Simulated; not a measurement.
# Cu2O2, r2SCAN: a self-consistent calculation at fixed positions

Program: an electronic-structure code (development build), plane waves with its own PAW datasets. The cell is a known structure type with other elements put in, at an estimated volume. It was generated, and needn't be a real material.

## Input

Lengths are in Å, energies in eV and positions fractional. Keys for the starting density, mixing and convergence are left out.

```yaml
crystal:
  lattice:
    - [2.09979755, 2.09979755, 0.0]
    - [-2.09979755, 2.09979755, 0.0]
    - [0.0, 0.0, 4.1995951]
  atoms:
    - { symbol: Cu, position: [0.0, 0.0, 0.0], spin: 1.0 }
    - { symbol: Cu, position: [0.5, 0.5, 0.5], spin: 1.0 }
    - { symbol: O, position: [0.0, 0.0, 0.5] }
    - { symbol: O, position: [0.5, 0.5, 0.0] }
kpoints:
  mp_grid: { grid: [6, 6, 4], shift: [0.0, 0.0, 0.5] }
magnetization:
  spin_polarized: true
scf:
  occupations: { method: gaussian, width: 0.0324 }
hamiltonian:
  pseudopotentials: { kind: paw }
  xc: r2scan
basis:
  ecutwfc: 500
```

## Result

- Free energy: -14396.7727 eV per cell, -3599.1932 eV per atom (its zero depends on the PAW datasets)
- Energy extrapolated to zero smearing: -14396.7724 eV per cell
- Valence electrons: 50
- k-points at the start of the run: 20
- Spin: collinear
- Total spin moment of the cell: about 1.4 μB

Electrons near each atom are the smooth valence density's integral over a sphere (radii in Å: Cu 1.40, O 0.95). The spheres may overlap, only waves up to 11 Å⁻¹ are summed, and the values aren't ionic charges. The spin moments are the program's own, from other spheres that don't overlap.

| Atom | Electrons | Spin moment, μB |
|---|---|---|
| Cu 1 | 18.72 | 0.48 |
| Cu 2 | 18.72 | 0.48 |
| O 3 | 5.67 | 0.25 |
| O 4 | 5.67 | 0.25 |

Long-wave Fourier components of the smooth valence density, as its integral over the cell times exp(-iG·r), in electrons:

| h k l | d, Å | Re | Im |
|---|---|---|---|
| 0 1 1 | 2.425 | 18.5 | 0.00 |
| 0 1 -1 | 2.425 | 18.5 | 0.00 |
| 1 0 1 | 2.425 | 18.5 | 0.00 |
| 1 0 -1 | 2.425 | 18.5 | 0.00 |
| 0 0 2 | 2.100 | 30.1 | 0.00 |
| 1 1 0 | 2.100 | 30.1 | 0.00 |
| 1 -1 0 | 2.100 | 30.1 | 0.00 |
| 0 2 0 | 1.485 | 20.6 | 0.00 |
| 1 1 2 | 1.485 | 20.6 | 0.00 |
| 1 1 -2 | 1.485 | 20.6 | 0.00 |
| 1 -1 2 | 1.485 | 20.6 | 0.00 |
| 1 -1 -2 | 1.485 | 20.6 | 0.00 |
| 2 0 0 | 1.485 | 20.6 | 0.00 |
| 0 1 3 | 1.266 | 11.5 | 0.00 |

This state isn't known to be the ground state.
